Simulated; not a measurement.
# Rh2O4, HSE06: a self-consistent calculation at fixed positions

Program: an electronic-structure code (development build), plane waves with its own PAW datasets. The cell is a known structure type with other elements put in, at an estimated volume. It was generated, and needn't be a real material.

## Input

Lengths are in Å, energies in eV and positions fractional. Keys for the starting density, mixing and convergence are left out.

```yaml
crystal:
  lattice:
    - [4.482243, 0.0, 0.0]
    - [0.0, 4.482243, 0.0]
    - [0.0, 0.0, 3.134575]
  atoms:
    - { symbol: Rh, position: [0.0, 0.0, 0.0] }
    - { symbol: Rh, position: [0.5, 0.5, 0.5] }
    - { symbol: O, position: [0.3077, 0.3077, 0.0] }
    - { symbol: O, position: [0.1923, 0.8077, 0.5] }
    - { symbol: O, position: [0.6923, 0.6923, 0.0] }
    - { symbol: O, position: [0.8077, 0.1923, 0.5] }
kpoints:
  mp_grid: { grid: [3, 3, 4], shift: [0, 0, 0] }
magnetization:
  spin_polarized: false
scf:
  occupations: { method: fermi_dirac }
hamiltonian:
  pseudopotentials: { kind: paw }
  xc: hse06
basis:
  ecutwfc: 420
```

## Result

The hybrid ran on the mesh above. Its free energy and density were then corrected to a 4×4×6 mesh, by adding the change that a PBE run showed between the two meshes.

- Free energy: -15072.4618 eV per cell, -2512.0770 eV per atom (its zero depends on the PAW datasets)
- Valence electrons: 58
- k-points at the start of the run: 9
- Spin: not polarised

Electrons near each atom are the smooth valence density's integral over a sphere (radii in Å: Rh 1.40, O 0.95). The spheres may overlap, only waves up to 11 Å⁻¹ are summed, and the values aren't ionic charges.

| Atom | Electrons |
|---|---|
| Rh 1 | 16.89 |
| Rh 2 | 16.89 |
| O 3 | 5.73 |
| O 4 | 5.73 |
| O 5 | 5.73 |
| O 6 | 5.73 |

Long-wave Fourier components of the smooth valence density, as its integral over the cell times exp(-iG·r), in electrons:

| h k l | d, Å | Re | Im |
|---|---|---|---|
| 1 1 0 | 3.169 | 24.0 | 0.00 |
| 1 -1 0 | 3.169 | 24.0 | 0.00 |
| 0 1 1 | 2.569 | 12.6 | 0.00 |
| 0 1 -1 | 2.569 | 12.6 | 0.00 |
| 1 0 1 | 2.569 | 12.6 | 0.00 |
| 1 0 -1 | 2.569 | 12.6 | 0.00 |
| 0 2 0 | 2.241 | 5.34 | 0.00 |
| 2 0 0 | 2.241 | 5.34 | 0.00 |
| 1 1 1 | 2.229 | -11.9 | 0.00 |
| 1 1 -1 | 2.229 | -11.9 | 0.00 |
| 1 -1 1 | 2.229 | 11.9 | 0.00 |
| 1 -1 -1 | 2.229 | 11.9 | 0.00 |
| 1 2 0 | 2.005 | 7.49 | 0.00 |
| 1 -2 0 | 2.005 | -7.49 | 0.00 |

This state isn't known to be the ground state.
